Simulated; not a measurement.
# NiSbMn, a composed functional: a self-consistent calculation at fixed positions

Program: an electronic-structure code (development build), plane waves with its own PAW datasets. The cell matches entry 1538915 of the Crystallography Open Database, at 0.972 times its volume per atom.

## Input

Lengths are in Å, energies in eV and positions fractional. Keys for the starting density, mixing and convergence are left out.

```yaml
crystal:
  lattice:
    - [0.0, 2.935205, 2.935205]
    - [2.935205, 0.0, 2.935205]
    - [2.935205, 2.935205, 0.0]
  atoms:
    - { symbol: Ni, position: [0.25, 0.25, 0.25] }
    - { symbol: Sb, position: [0.5, 0.5, 0.5] }
    - { symbol: Mn, position: [0.0, 0.0, 0.0] }
kpoints:
  mp_grid: { grid: [5, 5, 5], shift: [0.0, 0.0, 0.0] }
magnetization:
  spin_polarized: false
scf:
  occupations: { method: fermi_dirac }
  lower_state_search: "off"
hamiltonian:
  pseudopotentials: { kind: paw }
  xc: { exchange: { slater: 0.49, pbe: 0.51 }, correlation: pbe }
basis:
  ecutwfc: 420
```

## Result

- Free energy: -16032.2032 eV per cell, -5344.0677 eV per atom (its zero depends on the PAW datasets)
- Energy extrapolated to zero smearing: -16032.0675 eV per cell
- Valence electrons: 48
- k-points at the start of the run: 10
- Spin: not polarised

Electrons near each atom are the smooth valence density's integral over a sphere (radii in Å: Ni 1.38, Sb 1.40, Mn 1.40). The spheres may overlap, only waves up to 11 Å⁻¹ are summed, and the values aren't ionic charges.

| Atom | Electrons |
|---|---|
| Ni 1 | 18.03 |
| Sb 2 | 13.32 |
| Mn 3 | 14.45 |

Long-wave Fourier components of the smooth valence density, as its integral over the cell times exp(-iG·r), in electrons:

| h k l | d, Å | Re | Im |
|---|---|---|---|
| 0 0 1 | 3.389 | 1.42 | -14.4 |
| 0 1 0 | 3.389 | 1.42 | -14.4 |
| 1 0 0 | 3.389 | 1.42 | -14.4 |
| 1 1 1 | 3.389 | 1.42 | 14.4 |
| 0 1 1 | 2.935 | 5.44 | 0.00 |
| 1 0 1 | 2.935 | 5.44 | 0.00 |
| 1 1 0 | 2.935 | 5.44 | 0.00 |
| 1 2 1 | 2.075 | 24.6 | 0.00 |
| 2 1 1 | 2.075 | 24.6 | 0.00 |
| 0 1 -1 | 2.075 | 24.6 | 0.00 |
| 1 0 -1 | 2.075 | 24.6 | 0.00 |
| 1 1 2 | 2.075 | 24.6 | 0.00 |
| 1 -1 0 | 2.075 | 24.6 | 0.00 |
| 0 1 2 | 1.770 | 1.55 | 9.26 |

This state isn't known to be the ground state.
